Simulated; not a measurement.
# KTiB2O6, r2SCAN: a self-consistent calculation at fixed positions

Program: an electronic-structure code (development build), plane waves with its own PAW datasets. The cell is a known structure type with other elements put in, at an estimated volume. It was generated, and needn't be a real material.

## Input

Lengths are in Å, energies in eV and positions fractional. Keys for the starting density, mixing and convergence are left out.

```yaml
crystal:
  lattice:
    - [2.492434, 4.317022, 0.0]
    - [-2.492434, 4.317022, 0.0]
    - [-2.492434, 1.439004, 5.422708]
  atoms:
    - { symbol: K, position: [0.0, 0.0, 0.0] }
    - { symbol: Ti, position: [0.5, 0.0, 0.5] }
    - { symbol: B, position: [0.7658, 0.4684, 0.2974] }
    - { symbol: B, position: [0.2342, 0.5316, 0.7026] }
    - { symbol: O, position: [0.0767, 0.2869, 0.2905] }
    - { symbol: O, position: [0.6364, 0.7862, 0.2905] }
    - { symbol: O, position: [0.5774, 0.3459, 0.2905] }
    - { symbol: O, position: [0.9233, 0.7131, 0.7095] }
    - { symbol: O, position: [0.3636, 0.2138, 0.7095] }
    - { symbol: O, position: [0.4226, 0.6541, 0.7095] }
kpoints:
  mp_grid: { grid: [4, 5, 4], shift: [0.5, 0.5, 0.0] }
magnetization:
  spin_polarized: false
scf:
  occupations: { method: fermi_dirac }
  lower_state_search: "off"
hamiltonian:
  pseudopotentials: { kind: paw }
  xc: r2scan
basis:
  ecutwfc: 500
```

## Result

- Free energy: -7781.2027 eV per cell, -778.1203 eV per atom (its zero depends on the PAW datasets)
- Energy extrapolated to zero smearing: -7781.1389 eV per cell
- Valence electrons: 63
- k-points at the start of the run: 40
- Spin: not polarised

Electrons near each atom are the smooth valence density's integral over a sphere (radii in Å: K 1.40, Ti 1.40, B 1.15, O 0.95). The spheres may overlap, only waves up to 11 Å⁻¹ are summed, and the values aren't ionic charges.

| Atom | Electrons |
|---|---|
| K 1 | 7.84 |
| Ti 2 | 12.26 |
| B 3 | 5.49 |
| B 4 | 5.49 |
| O 5 | 5.90 |
| O 6 | 5.90 |
| O 7 | 5.90 |
| O 8 | 5.90 |
| O 9 | 5.90 |
| O 10 | 5.90 |

Long-wave Fourier components of the smooth valence density, as its integral over the cell times exp(-iG·r), in electrons:

| h k l | d, Å | Re | Im |
|---|---|---|---|
| 0 0 1 | 5.423 | -12.2 | 0.00 |
| 1 0 0 | 4.173 | -8.85 | 0.00 |
| 1 1 0 | 4.173 | -8.85 | 0.00 |
| 0 1 1 | 4.173 | -8.85 | 0.00 |
| 1 0 -1 | 3.813 | 5.51 | 0.00 |
| 0 1 0 | 3.813 | 5.50 | 0.00 |
| 1 1 1 | 3.813 | 5.50 | 0.00 |
| 0 1 2 | 2.960 | 22.1 | 0.00 |
| 1 0 1 | 2.960 | 22.1 | 0.00 |
| 1 1 -1 | 2.960 | 22.1 | 0.00 |
| 0 0 2 | 2.711 | -12.5 | 0.00 |
| 0 1 -1 | 2.598 | 6.62 | 0.00 |
| 1 0 -2 | 2.598 | 6.62 | 0.00 |
| 1 1 2 | 2.598 | 6.62 | 0.00 |

This state isn't known to be the ground state.
